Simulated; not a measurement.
# Zr4As8, BLYP: a self-consistent calculation at fixed positions

Program: an electronic-structure code (development build), plane waves with its own PAW datasets. The cell matches entry 1530914 of the Crystallography Open Database, at 0.988 times its volume per atom.

## Input

Lengths are in Å, energies in eV and positions fractional. Keys for the starting density, mixing and convergence are left out.

```yaml
crystal:
  lattice:
    - [6.77351738, 0.0, 0.0]
    - [0.0, 8.99052218, 0.0]
    - [0.0, 0.0, 3.67409287]
  atoms:
    - { symbol: Zr, position: [0.225, 0.841, 0.25] }
    - { symbol: Zr, position: [0.775, 0.159, 0.75] }
    - { symbol: Zr, position: [0.725, 0.659, 0.25] }
    - { symbol: Zr, position: [0.275, 0.341, 0.75] }
    - { symbol: As, position: [0.081, 0.148, 0.25] }
    - { symbol: As, position: [0.919, 0.852, 0.75] }
    - { symbol: As, position: [0.581, 0.352, 0.25] }
    - { symbol: As, position: [0.419, 0.648, 0.75] }
    - { symbol: As, position: [0.122, 0.541, 0.25] }
    - { symbol: As, position: [0.878, 0.459, 0.75] }
    - { symbol: As, position: [0.622, 0.959, 0.25] }
    - { symbol: As, position: [0.378, 0.041, 0.75] }
kpoints:
  mp_grid: { grid: [3, 2, 5], shift: [0.0, 0.5, 0.5] }
magnetization:
  spin_polarized: false
scf:
  occupations: { method: fermi_dirac }
  lower_state_search: "off"
hamiltonian:
  pseudopotentials: { kind: paw }
  xc: blyp
basis:
  ecutwfc: 420
```

## Result

- Free energy: -55727.9641 eV per cell, -4643.9970 eV per atom (its zero depends on the PAW datasets)
- Energy extrapolated to zero smearing: -55727.9234 eV per cell
- Valence electrons: 168
- k-points at the start of the run: 6
- Spin: not polarised

Electrons near each atom are the smooth valence density's integral over a sphere (radii in Å: Zr 1.40, As 1.40). The spheres may overlap, only waves up to 11 Å⁻¹ are summed, and the values aren't ionic charges.

| Atom | Electrons |
|---|---|
| Zr 1 | 10.10 |
| Zr 2 | 10.10 |
| Zr 3 | 10.10 |
| Zr 4 | 10.10 |
| As 5 | 14.27 |
| As 6 | 14.27 |
| As 7 | 14.27 |
| As 8 | 14.27 |
| As 9 | 14.29 |
| As 10 | 14.29 |
| As 11 | 14.29 |
| As 12 | 14.29 |

Long-wave Fourier components of the smooth valence density, as its integral over the cell times exp(-iG·r), in electrons:

| h k l | d, Å | Re | Im |
|---|---|---|---|
| 1 1 0 | 5.410 | -5.76 | 0.00 |
| 1 -1 0 | 5.410 | -5.76 | 0.00 |
| 0 2 0 | 4.495 | 14.7 | 0.00 |
| 1 2 0 | 3.745 | -10.4 | 0.00 |
| 1 -2 0 | 3.745 | 10.4 | 0.00 |
| 0 1 1 | 3.401 | -1.17 | 0.00 |
| 0 1 -1 | 3.401 | 1.17 | 0.00 |
| 2 0 0 | 3.387 | -1.16 | 0.00 |
| 2 1 0 | 3.169 | -11.4 | 0.00 |
| 2 -1 0 | 3.169 | 11.4 | 0.00 |
| 1 1 1 | 3.039 | 2.60 | 0.00 |
| 1 1 -1 | 3.039 | -2.60 | 0.00 |
| 1 -1 1 | 3.039 | 2.60 | 0.00 |
| 1 -1 -1 | 3.039 | -2.60 | 0.00 |

This state isn't known to be the ground state.
